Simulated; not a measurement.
# Cu8Dy8, a composed functional +U: a self-consistent calculation at fixed positions

Program: an electronic-structure code (development build), plane waves with its own PAW datasets. The cell is strained, with displaced atoms. It was generated, and needn't be a real material.

## Input

Lengths are in Å, energies in eV and positions fractional. Keys for the starting density, mixing and convergence are left out.

```yaml
crystal:
  lattice:
    - [7.09147, 0.013272, 0.086145]
    - [0.013272, 7.152766, -0.037338]
    - [0.086145, -0.037338, 7.223507]
  atoms:
    - { symbol: Cu, position: [0.999213, 0.006432, 0.99604] }
    - { symbol: Cu, position: [0.985835, 0.012018, 0.50412] }
    - { symbol: Cu, position: [0.998595, 0.488766, 0.999046] }
    - { symbol: Cu, position: [0.00398, 0.502003, 0.499571] }
    - { symbol: Cu, position: [0.492631, 0.994794, 0.993253] }
    - { symbol: Cu, position: [0.500668, 0.009818, 0.499621] }
    - { symbol: Cu, position: [0.498889, 0.493227, 0.005795] }
    - { symbol: Cu, position: [0.497252, 0.496747, 0.506585] }
    - { symbol: Dy, position: [0.246438, 0.24239, 0.25054] }
    - { symbol: Dy, position: [0.242613, 0.240191, 0.750006] }
    - { symbol: Dy, position: [0.255135, 0.753518, 0.268911] }
    - { symbol: Dy, position: [0.246113, 0.752859, 0.748695] }
    - { symbol: Dy, position: [0.745846, 0.25422, 0.246252] }
    - { symbol: Dy, position: [0.742924, 0.261752, 0.75385] }
    - { symbol: Dy, position: [0.761257, 0.752434, 0.247284] }
    - { symbol: Dy, position: [0.742169, 0.755025, 0.749805] }
kpoints:
  mp_grid: { grid: [3, 3, 3], shift: [0.5, 0.0, 0.0] }
magnetization:
  spin_polarized: false
scf:
  occupations: { method: fermi_dirac }
hamiltonian:
  pseudopotentials: { kind: paw }
  xc: { exchange: r2scan, correlation: pbe }
  hubbard:
    projectors: all-electron-ortho-atomic
    sites: [{ species: Cu, l: d, u_eff: 6.61 }]
basis:
  ecutwfc: 500
```

## Result

- Free energy: -137935.6013 eV per cell, -8620.9751 eV per atom (its zero depends on the PAW datasets)
- Energy extrapolated to zero smearing: -137934.4115 eV per cell
- Valence electrons: 312
- k-points at the start of the run: 14
- Spin: not polarised

Electrons near each atom are the smooth valence density's integral over a sphere (radii in Å: Cu 1.40, Dy 1.40). The spheres may overlap, only waves up to 11 Å⁻¹ are summed, and the values aren't ionic charges.

| Atom | Electrons |
|---|---|
| Cu 1 | 18.46 |
| Cu 2 | 18.47 |
| Cu 3 | 18.45 |
| Cu 4 | 18.46 |
| Cu 5 | 18.46 |
| Cu 6 | 18.48 |
| Cu 7 | 18.45 |
| Cu 8 | 18.46 |
| Dy 9 | 17.82 |
| Dy 10 | 17.82 |
| Dy 11 | 17.80 |
| Dy 12 | 17.82 |
| Dy 13 | 17.82 |
| Dy 14 | 17.81 |
| Dy 15 | 17.82 |
| Dy 16 | 17.82 |

Eigenvalues of the Hubbard occupation matrices (for one spin):

- Cu 1 3d: 0.98 0.98 0.98 0.98 0.99
- Cu 2 3d: 0.98 0.98 0.98 0.98 0.98
- Cu 3 3d: 0.98 0.98 0.98 0.98 0.99
- Cu 4 3d: 0.98 0.98 0.98 0.98 0.98
- Cu 5 3d: 0.98 0.98 0.98 0.98 0.98
- Cu 6 3d: 0.98 0.98 0.98 0.98 0.98
- Cu 7 3d: 0.98 0.98 0.98 0.98 0.99
- Cu 8 3d: 0.98 0.98 0.98 0.98 0.99

Long-wave Fourier components of the smooth valence density, as its integral over the cell times exp(-iG·r), in electrons:

| h k l | d, Å | Re | Im |
|---|---|---|---|
| 0 0 1 | 7.222 | -1.22 | 1.93 |
| 0 1 0 | 7.152 | 1.70 | -4.73 |
| 1 0 0 | 7.090 | 0.16 | 0.15 |
| 1 0 1 | 5.121 | 0.25 | 0.85 |
| 0 1 -1 | 5.109 | 0.16 | -3.24 |
| 0 1 1 | 5.056 | -0.14 | -1.08 |
| 1 1 0 | 5.045 | 0.28 | -2.92 |
| 1 -1 0 | 5.026 | -0.13 | -0.61 |
| 1 0 -1 | 4.999 | 0.06 | 2.43 |
| 1 -1 1 | 4.173 | 1.08 | -0.87 |
| 1 1 1 | 4.155 | 0.42 | -4.50 |
| 1 1 -1 | 4.117 | -3.07 | -5.14 |
| 1 -1 -1 | 4.079 | 2.13 | -1.21 |
| 0 0 2 | 3.611 | 13.7 | 1.90 |

This state isn't known to be the ground state.
